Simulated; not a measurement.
# Cm2O4, PBE +U: a self-consistent calculation at fixed positions

Program: an electronic-structure code (development build), plane waves with its own PAW datasets. The cell is a known structure type with other elements put in, at an estimated volume. It was generated, and needn't be a real material.

## Input

Lengths are in Å, energies in eV and positions fractional. Keys for the starting density, mixing and convergence are left out.

```yaml
crystal:
  lattice:
    - [2.71302763, 2.71302763, 0.0]
    - [-2.71302763, 2.71302763, 0.0]
    - [0.0, 0.0, 5.42605526]
  atoms:
    - { symbol: Cm, position: [0.0, 0.0, 0.0], spin: 6.0 }
    - { symbol: Cm, position: [0.5, 0.5, 0.5], spin: -6.0 }
    - { symbol: O, position: [0.5, 0.0, 0.25] }
    - { symbol: O, position: [0.0, 0.5, 0.75] }
    - { symbol: O, position: [0.5, 0.0, 0.75] }
    - { symbol: O, position: [0.0, 0.5, 0.25] }
kpoints:
  mp_grid: { grid: [5, 5, 4], shift: [0.5, 0.5, 0.0] }
magnetization:
  spin_polarized: true
scf:
  occupations: { method: fermi_dirac, width: 0.056 }
hamiltonian:
  pseudopotentials: { kind: paw }
  xc: pbe
  hubbard:
    projectors: all-electron-ortho-atomic
    sites: [{ species: Cm, l: f, u_eff: 7.17 }]
basis:
  ecutwfc: 420
```

## Result

- Free energy: -34662.0855 eV per cell, -5777.0142 eV per atom (its zero depends on the PAW datasets)
- Energy extrapolated to zero smearing: -34662.0667 eV per cell
- Valence electrons: 60
- k-points at the start of the run: 18
- Spin: collinear
- Total spin moment of the cell: about -12.0 μB

Electrons near each atom are the smooth valence density's integral over a sphere (radii in Å: Cm 1.40, O 0.95). The spheres may overlap, only waves up to 11 Å⁻¹ are summed, and the values aren't ionic charges. The spin moments are the program's own, from other spheres that don't overlap.

| Atom | Electrons | Spin moment, μB |
|---|---|---|
| Cm 1 | 15.49 | -6.29 |
| Cm 2 | 15.49 | -6.29 |
| O 3 | 5.66 | 0.41 |
| O 4 | 5.66 | 0.41 |
| O 5 | 5.66 | 0.41 |
| O 6 | 5.66 | 0.41 |

Long-wave Fourier components of the smooth valence density, as its integral over the cell times exp(-iG·r), in electrons:

| h k l | d, Å | Re | Im |
|---|---|---|---|
| 0 1 1 | 3.133 | 20.0 | 0.00 |
| 0 1 -1 | 3.133 | 20.0 | 0.00 |
| 1 0 1 | 3.133 | 20.0 | 0.00 |
| 1 0 -1 | 3.133 | 20.0 | 0.00 |
| 0 0 2 | 2.713 | 0.34 | 0.00 |
| 1 1 0 | 2.713 | 0.35 | 0.00 |
| 1 -1 0 | 2.713 | 0.35 | 0.00 |
| 0 2 0 | 1.918 | 21.4 | 0.00 |
| 1 1 2 | 1.918 | 21.4 | 0.00 |
| 1 1 -2 | 1.918 | 21.4 | 0.00 |
| 1 -1 2 | 1.918 | 21.4 | 0.00 |
| 1 -1 -2 | 1.918 | 21.4 | 0.00 |
| 2 0 0 | 1.918 | 21.4 | 0.00 |
| 1 2 1 | 1.636 | 6.95 | 0.00 |

This state isn't known to be the ground state. An open f shell has many self-consistent states, and a run often ends in a higher one.
